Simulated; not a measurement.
# OC, r2SCAN: a self-consistent calculation at fixed positions

Program: an electronic-structure code (development build), plane waves with its own PAW datasets. The system is an isolated atom, molecule or cluster in a periodic box.

## Input

Lengths are in Å, energies in eV and positions fractional. Keys for the starting density, mixing and convergence are left out.

```yaml
crystal:
  lattice:
    - [9.743462, 0.0, 0.0]
    - [0.0, 9.154996, 0.0]
    - [0.0, 0.0, 9.801292]
  atoms:
    - { symbol: O, position: [0.547256581, 0.476192607, 0.539082114] }
    - { symbol: C, position: [0.452743419, 0.523807393, 0.460917886], spin: 2.0 }
kpoints:
  mp_grid: { grid: [1, 1, 1], shift: [0.0, 0.0, 0.0] }
magnetization:
  spin_polarized: true
scf:
  occupations: { method: fermi_dirac, width: 0.0276 }
hamiltonian:
  pseudopotentials: { kind: paw }
  xc: r2scan
basis:
  ecutwfc: 500
```

## Result

- Free energy: -817.3665 eV per cell, -408.6832 eV per atom (its zero depends on the PAW datasets)
- Energy extrapolated to zero smearing: -817.3665 eV per cell
- Valence electrons: 10
- k-points at the start of the run: 1
- Spin: collinear, with every site's spin moment under 0.01 μB

Electrons near each atom are the smooth valence density's integral over a sphere (radii in Å: O 0.95, C 1.06). The spheres may overlap, only waves up to 11 Å⁻¹ are summed, and the values aren't ionic charges.

| Atom | Electrons |
|---|---|
| O 1 | 5.74 |
| C 2 | 3.99 |

Long-wave Fourier components of the smooth valence density, as its integral over the cell times exp(-iG·r), in electrons:

| h k l | d, Å | Re | Im |
|---|---|---|---|
| 0 0 1 | 9.801 | -9.26 | 0.52 |
| 1 0 0 | 9.743 | -9.11 | 0.63 |
| 0 1 0 | 9.155 | -9.39 | -0.32 |
| 1 0 1 | 6.910 | 7.74 | -1.14 |
| 1 0 -1 | 6.910 | 9.14 | -0.11 |
| 0 1 1 | 6.690 | 9.06 | -0.20 |
| 0 1 -1 | 6.690 | 8.35 | 0.84 |
| 1 1 0 | 6.672 | 9.00 | -0.31 |
| 1 -1 0 | 6.672 | 8.14 | -0.94 |
| 1 1 1 | 5.515 | -8.01 | 0.83 |
| 1 1 -1 | 5.515 | -8.68 | -0.21 |
| 1 -1 1 | 5.515 | -6.57 | 1.44 |
| 1 -1 -1 | 5.515 | -8.54 | 0.43 |
| 0 0 2 | 4.901 | 7.36 | -1.03 |

This state isn't known to be the ground state.
